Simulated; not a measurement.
# Cd2Ni3S2, r2SCAN: a self-consistent calculation at fixed positions

Program: an electronic-structure code (development build), plane waves with its own PAW datasets. The cell is a known structure type with other elements put in, at an estimated volume. It was generated, and needn't be a real material.

## Input

Lengths are in Å, energies in eV and positions fractional. Keys for the starting density, mixing and convergence are left out.

```yaml
crystal:
  lattice:
    - [2.68976065, -1.55293142, -4.39235596]
    - [0.0, 3.10587283, -4.39235596]
    - [2.68976065, 1.55293142, 4.39235596]
  atoms:
    - { symbol: Cd, position: [0.0, 0.0, 0.0] }
    - { symbol: Cd, position: [0.5, 0.5, 0.5] }
    - { symbol: Ni, position: [0.5, 0.0, 0.5], spin: 2.0 }
    - { symbol: Ni, position: [0.0, 0.5, 0.5], spin: -2.0 }
    - { symbol: Ni, position: [0.0, 0.0, 0.5], spin: 2.0 }
    - { symbol: S, position: [0.285, 0.285, 0.855] }
    - { symbol: S, position: [0.715, 0.715, 0.145] }
kpoints:
  mp_grid: { grid: [4, 4, 4], shift: [0.0, 0.0, 0.0] }
magnetization:
  spin_polarized: true
scf:
  occupations: { method: methfessel_paxton, width: 0.028 }
hamiltonian:
  pseudopotentials: { kind: paw }
  xc: r2scan
basis:
  ecutwfc: 500
```

## Result

- Free energy: -35886.3706 eV per cell, -5126.6244 eV per atom (its zero depends on the PAW datasets)
- Energy extrapolated to zero smearing: -35886.3706 eV per cell
- Valence electrons: 106
- k-points at the start of the run: 24
- Spin: collinear
- Total spin moment of the cell: about -0.1 μB

Electrons near each atom are the smooth valence density's integral over a sphere (radii in Å: Cd 1.40, Ni 1.38, S 1.32). The spheres may overlap, only waves up to 11 Å⁻¹ are summed, and the values aren't ionic charges. The spin moments are the program's own, from other spheres that don't overlap.

| Atom | Electrons | Spin moment, μB |
|---|---|---|
| Cd 1 | 18.82 | 0.00 |
| Cd 2 | 18.83 | 0.00 |
| Ni 3 | 17.97 | -0.05 |
| Ni 4 | 17.97 | -0.05 |
| Ni 5 | 17.97 | -0.05 |
| S 6 | 5.51 | 0.00 |
| S 7 | 5.51 | 0.00 |

Long-wave Fourier components of the smooth valence density, as its integral over the cell times exp(-iG·r), in electrons:

| h k l | d, Å | Re | Im |
|---|---|---|---|
| 0 1 0 | 4.392 | 13.9 | 0.00 |
| 0 0 1 | 4.392 | -42.0 | 0.00 |
| 1 0 0 | 4.392 | 13.9 | 0.00 |
| 1 1 -1 | 4.392 | 13.9 | 0.00 |
| 0 1 -1 | 3.804 | 9.28 | 0.00 |
| 1 0 -1 | 3.804 | 9.28 | 0.00 |
| 1 1 0 | 3.804 | 9.28 | 0.00 |
| 0 1 1 | 2.690 | 14.6 | 0.00 |
| 1 2 -1 | 2.690 | 16.2 | 0.00 |
| 1 -1 0 | 2.690 | 16.2 | 0.00 |
| 1 0 1 | 2.690 | 14.6 | 0.00 |
| 1 1 -2 | 2.690 | 14.6 | 0.00 |
| 2 1 -1 | 2.690 | 16.2 | 0.00 |
| 1 2 0 | 2.294 | 13.4 | 0.00 |

This state isn't known to be the ground state.
